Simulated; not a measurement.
# ReTmO6Ba2, a composed functional: a self-consistent calculation at fixed positions

Program: an electronic-structure code (development build), plane waves with its own PAW datasets. The cell is a slab in vacuum. It was generated, and needn't be a real material.

## Input

Lengths are in Å, energies in eV and positions fractional. Keys for the starting density, mixing and convergence are left out.

```yaml
crystal:
  lattice:
    - [5.86583, 0.0, 0.0]
    - [3.049892, 5.142003, 0.0]
    - [0.0, 0.0, 20.76764342]
  atoms:
    - { symbol: Re, position: [0.296584, 0.313432, 0.59070946] }
    - { symbol: Tm, position: [0.632845, 0.6235, 0.46752005] }
    - { symbol: O, position: [0.488847, 0.440862, 0.53532601] }
    - { symbol: O, position: [0.78983, 0.297041, 0.40929054] }
    - { symbol: O, position: [0.781925, 0.790024, 0.40988919] }
    - { symbol: O, position: [0.463505, 0.924746, 0.53450537] }
    - { symbol: O, position: [0.281434, 0.775889, 0.41730241] }
    - { symbol: O, position: [0.974022, 0.437179, 0.52889182] }
    - { symbol: Ba, position: [0.279257, 0.294737, 0.41124986] }
    - { symbol: Ba, position: [0.956488, 0.946849, 0.53153334] }
kpoints:
  mp_grid: { grid: [4, 4, 1], shift: [0.5, 0.5, 0.0] }
magnetization:
  spin_polarized: false
scf:
  occupations: { method: cold, width: 0.0559 }
  lower_state_search: standard
hamiltonian:
  pseudopotentials: { kind: paw }
  xc: { exchange: r2scan, correlation: pbe }
efield:
  axis: 3
  dipole_correction: true
basis:
  ecutwfc: 500
```

## Result

- Free energy: -39134.5403 eV per cell, -3913.4540 eV per atom (its zero depends on the PAW datasets)
- Energy extrapolated to zero smearing: -39134.5403 eV per cell
- Valence electrons: 94
- k-points at the start of the run: 8
- Spin: not polarised

Electrons near each atom are the smooth valence density's integral over a sphere (radii in Å: Re 1.40, Tm 1.40, O 0.95, Ba 1.40). The spheres may overlap, only waves up to 11 Å⁻¹ are summed, and the values aren't ionic charges.

| Atom | Electrons |
|---|---|
| Re 1 | 13.27 |
| Tm 2 | 21.54 |
| O 3 | 5.63 |
| O 4 | 5.52 |
| O 5 | 5.56 |
| O 6 | 5.60 |
| O 7 | 5.53 |
| O 8 | 5.64 |
| Ba 9 | 7.30 |
| Ba 10 | 7.33 |

Long-wave Fourier components of the smooth valence density, as its integral over the cell times exp(-iG·r), in electrons:

| h k l | d, Å | Re | Im |
|---|---|---|---|
| 0 0 1 | 20.768 | -85.3 | -5.69 |
| 0 0 2 | 10.384 | 62.5 | 9.45 |
| 0 0 3 | 6.923 | -33.6 | -9.94 |
| 0 0 4 | 5.192 | 7.71 | 7.03 |
| 1 1 0 | 5.145 | -9.38 | -12.1 |
| 0 1 0 | 5.142 | -18.9 | 2.93 |
| 1 0 0 | 5.045 | -15.5 | 3.40 |
| 1 1 1 | 4.994 | 0.05 | 8.90 |
| 1 1 -1 | 4.994 | 15.3 | 17.0 |
| 0 1 1 | 4.991 | 25.5 | -3.55 |
| 0 1 -1 | 4.991 | 9.59 | -5.52 |
| 1 0 1 | 4.902 | 23.4 | -4.49 |
| 1 0 -1 | 4.902 | 5.91 | -5.21 |
| 1 1 2 | 4.610 | 10.1 | -8.39 |

This state isn't known to be the ground state.
